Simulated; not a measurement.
# Ag3Ti2O8, a composed functional: a self-consistent calculation at fixed positions

Program: an electronic-structure code (development build), plane waves with its own PAW datasets. The cell is a known structure type with other elements put in, then strained and with its atoms displaced. It was generated, and needn't be a real material.

## Input

Lengths are in Å, energies in eV and positions fractional. Keys for the starting density, mixing and convergence are left out.

```yaml
crystal:
  lattice:
    - [5.658228, 0.012349, -0.010774]
    - [2.188722, 5.304852, 0.00262]
    - [0.15521, 2.598784, 6.529019]
  atoms:
    - { symbol: Ag, position: [0.001581, 0.008578, 0.98663] }
    - { symbol: Ag, position: [0.271911, 0.213235, 0.321333] }
    - { symbol: Ag, position: [0.688404, 0.789868, 0.683721] }
    - { symbol: Ti, position: [0.371827, 0.348978, 0.786605] }
    - { symbol: Ti, position: [0.62723, 0.642837, 0.213395] }
    - { symbol: O, position: [0.868815, 0.301564, 0.339202] }
    - { symbol: O, position: [0.131685, 0.680764, 0.653744] }
    - { symbol: O, position: [0.328165, 0.616451, 0.162076] }
    - { symbol: O, position: [0.694794, 0.365608, 0.839911] }
    - { symbol: O, position: [0.239231, 0.203818, 0.033159] }
    - { symbol: O, position: [0.75941, 0.811815, 0.968864] }
    - { symbol: O, position: [0.384998, 0.173191, 0.610462] }
    - { symbol: O, position: [0.611235, 0.833032, 0.383195] }
kpoints:
  mp_grid: { grid: [4, 4, 3], shift: [0.5, 0.0, 0.5] }
magnetization:
  spin_polarized: false
scf:
  occupations: { method: fermi_dirac }
  lower_state_search: "off"
hamiltonian:
  pseudopotentials: { kind: paw }
  xc:
    exchange: { pbe: { weight: 1.0, kappa: 0.563, mu: 0.1809 } }
    correlation: lyp
basis:
  ecutwfc: 420
```

## Result

- Free energy: -32141.3158 eV per cell, -2472.4089 eV per atom (its zero depends on the PAW datasets)
- Energy extrapolated to zero smearing: -32141.2120 eV per cell
- Valence electrons: 129
- k-points at the start of the run: 24
- Spin: not polarised

Electrons near each atom are the smooth valence density's integral over a sphere (radii in Å: Ag 1.40, Ti 1.40, O 0.95). The spheres may overlap, only waves up to 11 Å⁻¹ are summed, and the values aren't ionic charges.

| Atom | Electrons |
|---|---|
| Ag 1 | 18.03 |
| Ag 2 | 18.10 |
| Ag 3 | 18.05 |
| Ti 4 | 12.12 |
| Ti 5 | 12.17 |
| O 6 | 5.56 |
| O 7 | 5.55 |
| O 8 | 5.60 |
| O 9 | 5.60 |
| O 10 | 5.62 |
| O 11 | 5.60 |
| O 12 | 5.66 |
| O 13 | 5.62 |

Long-wave Fourier components of the smooth valence density, as its integral over the cell times exp(-iG·r), in electrons:

| h k l | d, Å | Re | Im |
|---|---|---|---|
| 0 0 1 | 6.526 | 9.66 | 1.22 |
| 1 0 0 | 5.181 | -10.1 | -1.02 |
| 0 1 0 | 4.922 | 9.14 | -2.11 |
| 0 1 1 | 4.899 | -3.28 | 1.12 |
| 1 1 0 | 4.611 | -23.3 | -4.00 |
| 1 0 -1 | 4.344 | 29.1 | 2.58 |
| 1 1 1 | 4.257 | 3.24 | 0.69 |
| 1 0 1 | 3.821 | 2.60 | -0.14 |
| 1 1 -1 | 3.413 | 46.5 | 0.05 |
| 0 1 -1 | 3.374 | 16.1 | -2.23 |
| 0 1 2 | 3.352 | 53.0 | 2.45 |
| 0 0 2 | 3.263 | -15.7 | 2.56 |
| 1 -1 -1 | 3.121 | 11.0 | 1.10 |
| 1 -1 0 | 3.015 | 47.3 | 4.60 |

This state isn't known to be the ground state.
